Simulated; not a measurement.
# Rh3In3Gd3, r2SCAN: a self-consistent calculation at fixed positions

Program: an electronic-structure code (development build), plane waves with its own PAW datasets. The cell is strained, with displaced atoms. It was generated, and needn't be a real material.

## Input

Lengths are in Å, energies in eV and positions fractional. Keys for the starting density, mixing and convergence are left out.

```yaml
crystal:
  lattice:
    - [7.541266, -0.072488, 0.313587]
    - [-3.833409, 6.820282, -0.216822]
    - [0.164614, -0.036386, 3.940334]
  atoms:
    - { symbol: Rh, position: [0.288082, 0.627705, 0.966404] }
    - { symbol: Rh, position: [0.656991, 0.316604, 0.028548] }
    - { symbol: Rh, position: [0.968624, 0.9565, 0.37203] }
    - { symbol: In, position: [0.253557, 0.95985, 0.986584] }
    - { symbol: In, position: [0.712411, 0.735513, 0.032784] }
    - { symbol: In, position: [0.983266, 0.250131, 0.008355] }
    - { symbol: Gd, position: [0.523789, 0.980136, 0.487716] }
    - { symbol: Gd, position: [0.436529, 0.421266, 0.545431] }
    - { symbol: Gd, position: [0.025952, 0.602135, 0.451816] }
kpoints:
  mp_grid: { grid: [3, 3, 5], shift: [0.0, 0.5, 0.5] }
magnetization:
  spin_polarized: false
scf:
  occupations: { method: fermi_dirac }
  lower_state_search: standard
hamiltonian:
  pseudopotentials: { kind: paw }
  xc: r2scan
basis:
  ecutwfc: 500
```

## Result

- Free energy: -64099.7537 eV per cell, -7122.1949 eV per atom (its zero depends on the PAW datasets)
- Energy extrapolated to zero smearing: -64099.5110 eV per cell
- Valence electrons: 144
- k-points at the start of the run: 23
- Spin: not polarised

Electrons near each atom are the smooth valence density's integral over a sphere (radii in Å: Rh 1.40, In 1.40, Gd 1.40). The spheres may overlap, only waves up to 11 Å⁻¹ are summed, and the values aren't ionic charges.

| Atom | Electrons |
|---|---|
| Rh 1 | 16.46 |
| Rh 2 | 16.26 |
| Rh 3 | 16.40 |
| In 4 | 11.80 |
| In 5 | 11.75 |
| In 6 | 11.53 |
| Gd 7 | 15.95 |
| Gd 8 | 15.89 |
| Gd 9 | 15.99 |

Long-wave Fourier components of the smooth valence density, as the integral over the cell of the density times exp(-iG·r), in electrons:

| h k l | d, Å | Re | Im |
|---|---|---|---|
| 0 1 0 | 6.782 | -2.97 | 7.94 |
| 1 -1 0 | 6.628 | -7.65 | -3.66 |
| 1 0 0 | 6.529 | -3.16 | -4.54 |
| 0 0 1 | 3.930 | 6.88 | -11.8 |
| 1 -2 0 | 3.906 | 7.51 | -3.75 |
| 1 1 0 | 3.845 | 16.1 | 12.7 |
| 2 -1 0 | 3.760 | 11.0 | 13.0 |
| 1 -1 1 | 3.508 | -10.2 | 1.75 |
| 1 0 1 | 3.466 | 9.00 | -11.9 |
| 0 1 -1 | 3.425 | -9.65 | 3.83 |
| 0 2 0 | 3.391 | 13.4 | 7.11 |
| 0 1 1 | 3.376 | -2.78 | -14.7 |
| 2 -2 0 | 3.314 | 22.0 | 4.44 |
| 1 0 -1 | 3.276 | -9.21 | 14.8 |

This state isn't known to be the ground state. Spin polarisation was switched off, and a magnetic state may lie much lower.
